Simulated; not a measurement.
# H4Te8, PBE: a self-consistent calculation at fixed positions

Program: an electronic-structure code (development build), plane waves with its own PAW datasets. The cell is a known structure type with other elements put in, then strained and with its atoms displaced. It was generated, and needn't be a real material.

## Input

Lengths are in Å, energies in eV and positions fractional. Keys for the starting density, mixing and convergence are left out.

```yaml
crystal:
  lattice:
    - [6.241726, 0.005832, 0.015963]
    - [0.003246, 3.334138, 0.047077]
    - [0.035753, 0.189467, 13.445934]
  atoms:
    - { symbol: H, position: [0.485195, 0.015814, 0.966546] }
    - { symbol: H, position: [0.465592, 0.465317, 0.466875] }
    - { symbol: H, position: [0.910543, 0.536825, 0.001822] }
    - { symbol: H, position: [0.07817, 0.999308, 0.503896] }
    - { symbol: Te, position: [0.311226, 0.525636, 0.102399] }
    - { symbol: Te, position: [0.713623, 0.092038, 0.601006] }
    - { symbol: Te, position: [0.357086, 0.025872, 0.347471] }
    - { symbol: Te, position: [0.634994, 0.519087, 0.830641] }
    - { symbol: Te, position: [0.875817, 0.481716, 0.382415] }
    - { symbol: Te, position: [0.113173, 0.971885, 0.887631] }
    - { symbol: Te, position: [0.821555, 0.987461, 0.125705] }
    - { symbol: Te, position: [0.220623, 0.520054, 0.637115] }
kpoints:
  mp_grid: { grid: [3, 5, 2], shift: [0.0, 0.0, 0.0] }
magnetization:
  spin_polarized: false
scf:
  occupations: { method: fermi_dirac }
  lower_state_search: "off"
hamiltonian:
  pseudopotentials: { kind: paw }
  xc: pbe
basis:
  ecutwfc: 420
```

## Result

- Free energy: -55894.1319 eV per cell, -4657.8443 eV per atom (its zero depends on the PAW datasets)
- Energy extrapolated to zero smearing: -55893.9840 eV per cell
- Valence electrons: 132
- k-points at the start of the run: 16
- Spin: not polarised

Electrons near each atom are the smooth valence density's integral over a sphere (radii in Å: H 0.66, Te 1.40). The spheres may overlap, only waves up to 11 Å⁻¹ are summed, and the values aren't ionic charges.

| Atom | Electrons |
|---|---|
| H 1 | 0.47 |
| H 2 | 0.48 |
| H 3 | 0.48 |
| H 4 | 0.47 |
| Te 5 | 13.84 |
| Te 6 | 13.83 |
| Te 7 | 13.84 |
| Te 8 | 13.84 |
| Te 9 | 13.84 |
| Te 10 | 13.83 |
| Te 11 | 13.84 |
| Te 12 | 13.83 |

Long-wave Fourier components of the smooth valence density, as its integral over the cell times exp(-iG·r), in electrons:

| h k l | d, Å | Re | Im |
|---|---|---|---|
| 0 0 1 | 13.442 | -0.32 | 1.15 |
| 0 0 2 | 6.721 | 0.64 | -1.17 |
| 1 0 0 | 6.242 | 2.54 | -0.46 |
| 1 0 1 | 5.672 | 0.07 | -6.87 |
| 1 0 -1 | 5.650 | 3.98 | -3.30 |
| 1 0 2 | 4.585 | 6.81 | 2.42 |
| 1 0 -2 | 4.562 | 6.35 | -2.79 |
| 0 0 3 | 4.481 | 1.87 | -5.07 |
| 1 0 3 | 3.649 | 3.27 | -14.0 |
| 1 0 -3 | 3.631 | -3.43 | -18.4 |
| 0 0 4 | 3.360 | -66.6 | -17.7 |
| 0 1 0 | 3.333 | -1.65 | -1.70 |
| 0 1 1 | 3.257 | 2.64 | 2.20 |
| 0 1 -1 | 3.214 | 3.60 | 16.3 |

This state isn't known to be the ground state.
